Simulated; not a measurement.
# TaTe, PBE0: a self-consistent calculation at fixed positions

Program: an electronic-structure code (development build), plane waves with its own PAW datasets. The cell is a known structure type with other elements put in, then strained and with its atoms displaced. It was generated, and needn't be a real material.

## Input

Lengths are in Å, energies in eV and positions fractional. Keys for the starting density, mixing and convergence are left out.

```yaml
crystal:
  lattice:
    - [0.004779, 3.093345, 3.085339]
    - [3.10728, -0.002779, 3.092897]
    - [3.099122, 3.092744, 0.005379]
  atoms:
    - { symbol: Ta, position: [0.993778, 0.995878, 0.007779] }
    - { symbol: Te, position: [0.48988, 0.509832, 0.54427] }
kpoints:
  mp_grid: { grid: [3, 3, 3], shift: [0, 0, 0] }
magnetization:
  spin_polarized: false
scf:
  occupations: { method: fermi_dirac }
hamiltonian:
  pseudopotentials: { kind: paw }
  xc: pbe0
basis:
  ecutwfc: 420
```

## Result

The hybrid ran on the mesh above. Its free energy and density were then corrected to a 5×5×5 mesh, by adding the change that a PBE run showed between the two meshes.

- Free energy: -16911.0638 eV per cell, -8455.5319 eV per atom (its zero depends on the PAW datasets)
- Valence electrons: 29
- k-points at the start of the run: 14
- Spin: not polarised

Electrons near each atom are the smooth valence density's integral over a sphere (radii in Å: Ta 1.40, Te 1.40). The spheres may overlap, only waves up to 11 Å⁻¹ are summed, and the values aren't ionic charges.

| Atom | Electrons |
|---|---|
| Ta 1 | 10.73 |
| Te 2 | 14.08 |

Long-wave Fourier components of the smooth valence density, as its integral over the cell times exp(-iG·r), in electrons:

| h k l | d, Å | Re | Im |
|---|---|---|---|
| 0 1 0 | 3.580 | -3.01 | 0.88 |
| 1 1 1 | 3.575 | -2.61 | 3.11 |
| 1 0 0 | 3.568 | -3.01 | -0.38 |
| 0 0 1 | 3.567 | -2.62 | 2.61 |
| 0 1 1 | 3.101 | 15.7 | -3.32 |
| 1 0 1 | 3.094 | 16.0 | -2.09 |
| 1 1 0 | 3.086 | 16.1 | 0.45 |
| 1 2 1 | 2.192 | 10.5 | -2.04 |
| 1 -1 0 | 2.192 | 10.9 | 0.89 |
| 1 1 2 | 2.189 | 9.70 | -3.64 |
| 0 1 -1 | 2.186 | 10.6 | 1.74 |
| 2 1 1 | 2.184 | 10.6 | -1.18 |
| 1 0 -1 | 2.183 | 10.4 | 2.59 |
| 0 2 1 | 1.871 | -1.95 | 2.07 |

This state isn't known to be the ground state.
